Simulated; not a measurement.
# FeS4Rh2, r2SCAN: a self-consistent calculation at fixed positions

Program: an electronic-structure code (development build), plane waves with its own PAW datasets. The cell is a known structure type with other elements put in, then strained and with its atoms displaced. It was generated, and needn't be a real material.

## Input

Lengths are in Å, energies in eV and positions fractional. Keys for the starting density, mixing and convergence are left out.

```yaml
crystal:
  lattice:
    - [-0.013132, 3.166932, 0.001969]
    - [3.657409, -1.59517, 5.0521]
    - [2.769142, -0.014525, -5.018834]
  atoms:
    - { symbol: Fe, position: [0.05536, 0.987159, 0.991419] }
    - { symbol: S, position: [0.359388, 0.743724, 0.056447] }
    - { symbol: S, position: [0.654268, 0.279857, 0.990797] }
    - { symbol: S, position: [0.156614, 0.218194, 0.458225] }
    - { symbol: S, position: [0.947687, 0.786633, 0.537631] }
    - { symbol: Rh, position: [0.334848, 0.522446, 0.289699] }
    - { symbol: Rh, position: [0.754398, 0.519672, 0.728057] }
kpoints:
  mp_grid: { grid: [6, 3, 4], shift: [0.0, 0.5, 0.0] }
magnetization:
  spin_polarized: false
scf:
  occupations: { method: cold, width: 0.0631 }
  lower_state_search: "off"
hamiltonian:
  pseudopotentials: { kind: paw }
  xc: r2scan
basis:
  ecutwfc: 500
```

## Result

- Free energy: -20940.8845 eV per cell, -2991.5549 eV per atom (its zero depends on the PAW datasets)
- Energy extrapolated to zero smearing: -20940.8837 eV per cell
- Valence electrons: 74
- k-points at the start of the run: 38
- Spin: not polarised

Electrons near each atom are the smooth valence density's integral over a sphere (radii in Å: Fe 1.40, S 1.32, Rh 1.40). The spheres may overlap, only waves up to 11 Å⁻¹ are summed, and the values aren't ionic charges.

| Atom | Electrons |
|---|---|
| Fe 1 | 16.00 |
| S 2 | 5.66 |
| S 3 | 5.59 |
| S 4 | 5.40 |
| S 5 | 5.63 |
| Rh 6 | 16.82 |
| Rh 7 | 16.54 |

Long-wave Fourier components of the smooth valence density, as its integral over the cell times exp(-iG·r), in electrons:

| h k l | d, Å | Re | Im |
|---|---|---|---|
| 0 1 0 | 5.638 | -13.9 | 5.05 |
| 0 0 1 | 5.184 | 8.51 | -0.32 |
| 0 1 -1 | 5.034 | 16.7 | -0.25 |
| 0 1 1 | 3.196 | 14.1 | 0.64 |
| 0 2 -1 | 3.091 | 8.24 | 1.91 |
| 1 -1 0 | 3.054 | 15.7 | -7.00 |
| 1 0 0 | 3.044 | 6.39 | -3.63 |
| 0 1 -2 | 2.864 | 26.6 | -1.13 |
| 0 2 0 | 2.819 | 21.9 | -2.79 |
| 1 0 -1 | 2.777 | 24.9 | -8.04 |
| 1 -1 1 | 2.766 | 22.8 | -6.65 |
| 0 0 2 | 2.592 | -0.08 | 2.11 |
| 0 2 -2 | 2.517 | -12.9 | 2.97 |
| 1 -1 -1 | 2.515 | -14.9 | -2.66 |

This state isn't known to be the ground state.
